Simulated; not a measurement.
# Ni2Cr4O8, a composed functional: a self-consistent calculation at fixed positions

Program: an electronic-structure code (development build), plane waves with its own PAW datasets. The cell is a slab in vacuum. It was generated, and needn't be a real material.

## Input

Lengths are in Å, energies in eV and positions fractional. Keys for the starting density, mixing and convergence are left out.

```yaml
crystal:
  lattice:
    - [5.713089, 0.0, 0.0]
    - [2.767206, 5.12681, 0.0]
    - [0.0, 0.0, 20.92158901]
  atoms:
    - { symbol: Ni, position: [0.434672, 0.473353, 0.50261716] }
    - { symbol: Ni, position: [0.131015, 0.113999, 0.54512995] }
    - { symbol: Cr, position: [0.965041, 0.9366, 0.43522026] }
    - { symbol: Cr, position: [0.839563, 0.747739, 0.53136255] }
    - { symbol: Cr, position: [0.968154, 0.471828, 0.41501836] }
    - { symbol: Cr, position: [0.484694, 0.924678, 0.40627889] }
    - { symbol: O, position: [0.649289, 0.089543, 0.4670164] }
    - { symbol: O, position: [0.481397, 0.924656, 0.56832825] }
    - { symbol: O, position: [0.622496, 0.594274, 0.47749775] }
    - { symbol: O, position: [0.169311, 0.117584, 0.46275622] }
    - { symbol: O, position: [0.900472, 0.477382, 0.58914527] }
    - { symbol: O, position: [0.404555, 0.426526, 0.59372111] }
    - { symbol: O, position: [0.97873, 0.856958, 0.58874059] }
    - { symbol: O, position: [0.107769, 0.633492, 0.48012069] }
kpoints:
  mp_grid: { grid: [4, 4, 1], shift: [0.5, 0.5, 0.0] }
magnetization:
  spin_polarized: false
scf:
  occupations: { method: fermi_dirac }
  lower_state_search: "off"
hamiltonian:
  pseudopotentials: { kind: paw }
  xc: { exchange: pbe, correlation: pbe }
efield:
  axis: 3
  dipole_correction: true
basis:
  ecutwfc: 420
```

## Result

- Free energy: -29710.7687 eV per cell, -2122.1978 eV per atom (its zero depends on the PAW datasets)
- Energy extrapolated to zero smearing: -29710.4055 eV per cell
- Valence electrons: 140
- k-points at the start of the run: 8
- Spin: not polarised

Electrons near each atom are the smooth valence density's integral over a sphere (radii in Å: Ni 1.38, Cr 1.40, O 0.95). The spheres may overlap, only waves up to 11 Å⁻¹ are summed, and the values aren't ionic charges.

| Atom | Electrons |
|---|---|
| Ni 1 | 19.05 |
| Ni 2 | 18.07 |
| Cr 3 | 14.45 |
| Cr 4 | 15.15 |
| Cr 5 | 13.23 |
| Cr 6 | 13.17 |
| O 7 | 5.70 |
| O 8 | 5.48 |
| O 9 | 5.74 |
| O 10 | 5.75 |
| O 11 | 5.42 |
| O 12 | 5.25 |
| O 13 | 5.48 |
| O 14 | 5.97 |

Long-wave Fourier components of the smooth valence density, as the integral over the cell of the density times exp(-iG·r), in electrons:

| h k l | d, Å | Re | Im |
|---|---|---|---|
| 0 0 1 | 20.922 | -129 | -4.14 |
| 0 0 2 | 10.461 | 98.2 | 6.33 |
| 0 0 3 | 6.974 | -58.4 | -5.68 |
| 0 0 4 | 5.230 | 20.5 | 2.66 |
| 0 1 0 | 5.127 | 4.37 | 10.7 |
| 1 0 0 | 5.027 | 13.4 | -4.01 |
| 0 1 1 | 4.979 | -0.91 | -13.3 |
| 0 1 -1 | 4.979 | -5.82 | -5.79 |
| 1 1 0 | 4.954 | -11.2 | -2.03 |
| 1 0 1 | 4.888 | -9.07 | 4.57 |
| 1 0 -1 | 4.888 | -14.8 | 3.66 |
| 1 1 1 | 4.820 | 6.53 | 5.93 |
| 1 1 -1 | 4.820 | 10.2 | -3.77 |
| 0 1 2 | 4.604 | -3.49 | 12.0 |

This state isn't known to be the ground state. Spin polarisation was switched off, and a magnetic state may lie much lower.
